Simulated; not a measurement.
# Br4S4Sb4, a composed functional: a self-consistent calculation at fixed positions

Program: an electronic-structure code (development build), plane waves with its own PAW datasets. The cell is strained, with displaced atoms. It was generated, and needn't be a real material.

## Input

Lengths are in Å, energies in eV and positions fractional. Keys for the starting density, mixing and convergence are left out.

```yaml
crystal:
  lattice:
    - [8.078633, -0.005721, -0.004226]
    - [-0.006785, 9.59664, -0.012666]
    - [-0.002033, -0.005137, 3.889788]
  atoms:
    - { symbol: Br, position: [0.523456, 0.819637, 0.231674] }
    - { symbol: Br, position: [0.471546, 0.188873, 0.739492] }
    - { symbol: Br, position: [0.013377, 0.691458, 0.254942] }
    - { symbol: Br, position: [0.93542, 0.314789, 0.720255] }
    - { symbol: S, position: [0.845327, 0.068544, 0.284928] }
    - { symbol: S, position: [0.16265, 0.972518, 0.721472] }
    - { symbol: S, position: [0.337127, 0.444856, 0.15685] }
    - { symbol: S, position: [0.667207, 0.554817, 0.776599] }
    - { symbol: Sb, position: [0.144468, 0.145141, 0.195635] }
    - { symbol: Sb, position: [0.864681, 0.862715, 0.677684] }
    - { symbol: Sb, position: [0.616077, 0.356853, 0.226833] }
    - { symbol: Sb, position: [0.371826, 0.648548, 0.718824] }
kpoints:
  mp_grid: { grid: [3, 2, 5], shift: [0.5, 0.0, 0.0] }
magnetization:
  spin_polarized: false
scf:
  occupations: { method: cold, width: 0.0476 }
  lower_state_search: "off"
hamiltonian:
  pseudopotentials: { kind: paw }
  xc: { exchange: r2scan, correlation: pbesol }
basis:
  ecutwfc: 500
```

## Result

- Free energy: -40868.6109 eV per cell, -3405.7176 eV per atom (its zero depends on the PAW datasets)
- Energy extrapolated to zero smearing: -40868.6109 eV per cell
- Valence electrons: 112
- k-points at the start of the run: 16
- Spin: not polarised

Electrons near each atom are the smooth valence density's integral over a sphere (radii in Å: Br 1.40, S 1.32, Sb 1.40). The spheres may overlap, only waves up to 11 Å⁻¹ are summed, and the values aren't ionic charges.

| Atom | Electrons |
|---|---|
| Br 1 | 6.13 |
| Br 2 | 6.17 |
| Br 3 | 6.14 |
| Br 4 | 6.12 |
| S 5 | 5.35 |
| S 6 | 5.39 |
| S 7 | 5.38 |
| S 8 | 5.31 |
| Sb 9 | 12.89 |
| Sb 10 | 12.86 |
| Sb 11 | 12.91 |
| Sb 12 | 12.83 |

Long-wave Fourier components of the smooth valence density, as its integral over the cell times exp(-iG·r), in electrons:

| h k l | d, Å | Re | Im |
|---|---|---|---|
| 0 1 0 | 9.597 | 0.94 | -1.61 |
| 1 0 0 | 8.079 | -2.14 | 0.50 |
| 1 -1 0 | 6.185 | 23.4 | -1.33 |
| 1 1 0 | 6.176 | 21.8 | -0.59 |
| 0 2 0 | 4.798 | -10.8 | -0.69 |
| 1 -2 0 | 4.128 | 26.6 | 1.23 |
| 1 2 0 | 4.123 | -23.9 | -1.60 |
| 2 0 0 | 4.039 | 5.28 | 3.27 |
| 0 0 1 | 3.890 | -1.11 | 0.03 |
| 2 -1 0 | 3.725 | 20.1 | -1.26 |
| 2 1 0 | 3.721 | -24.0 | 0.79 |
| 0 1 -1 | 3.608 | 16.4 | -7.62 |
| 0 1 1 | 3.602 | -23.6 | -7.77 |
| 1 0 -1 | 3.506 | -2.64 | -4.82 |

This state isn't known to be the ground state.
